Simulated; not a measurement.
# SbIBi, PBE: a self-consistent calculation at fixed positions

Program: an electronic-structure code (development build), plane waves with its own PAW datasets. The cell is a known structure type with other elements put in, then strained and with its atoms displaced. It was generated, and needn't be a real material.

## Input

Lengths are in Å, energies in eV and positions fractional. Keys for the starting density, mixing and convergence are left out.

```yaml
crystal:
  lattice:
    - [4.447246, -0.072805, -0.069443]
    - [-2.286674, 3.733514, 0.003711]
    - [-0.109213, -0.056316, 6.706617]
  atoms:
    - { symbol: Sb, position: [0.656306, 0.368623, 0.436146] }
    - { symbol: I, position: [0.326441, 0.693765, 0.73824] }
    - { symbol: Bi, position: [0.020387, 0.008882, 0.015869] }
kpoints:
  mp_grid: { grid: [5, 5, 3], shift: [0.0, 0.5, 0.5] }
magnetization:
  spin_polarized: false
scf:
  occupations: { method: fermi_dirac }
  lower_state_search: "off"
hamiltonian:
  pseudopotentials: { kind: paw }
  xc: pbe
basis:
  ecutwfc: 420
```

## Result

- Free energy: -26392.3470 eV per cell, -8797.4490 eV per atom (its zero depends on the PAW datasets)
- Energy extrapolated to zero smearing: -26392.3004 eV per cell
- Valence electrons: 47
- k-points at the start of the run: 38
- Spin: not polarised

Electrons near each atom are the smooth valence density's integral over a sphere (radii in Å: Sb 1.40, I 1.40, Bi 1.40). The spheres may overlap, only waves up to 11 Å⁻¹ are summed, and the values aren't ionic charges.

| Atom | Electrons |
|---|---|
| Sb 1 | 12.85 |
| I 2 | 15.04 |
| Bi 3 | 12.68 |

Long-wave Fourier components of the smooth valence density, as its integral over the cell times exp(-iG·r), in electrons:

| h k l | d, Å | Re | Im |
|---|---|---|---|
| 0 0 1 | 6.703 | -0.46 | 8.45 |
| 1 -1 0 | 3.866 | -0.77 | -2.01 |
| 1 0 0 | 3.753 | -1.70 | -3.13 |
| 0 1 0 | 3.695 | -1.53 | 2.95 |
| 1 -1 -1 | 3.377 | 23.2 | 14.8 |
| 0 0 2 | 3.352 | 4.37 | 3.58 |
| 1 0 -1 | 3.326 | 1.16 | -3.87 |
| 1 -1 1 | 3.322 | -0.54 | 0.00 |
| 0 1 -1 | 3.260 | 27.4 | 7.22 |
| 1 0 1 | 3.225 | 25.8 | -11.2 |
| 0 1 1 | 3.212 | 1.73 | 3.04 |
| 1 -1 -2 | 2.557 | 4.76 | -10.3 |
| 1 0 -2 | 2.546 | 13.1 | 14.8 |
| 1 -1 2 | 2.509 | 16.6 | -13.4 |

This state isn't known to be the ground state.
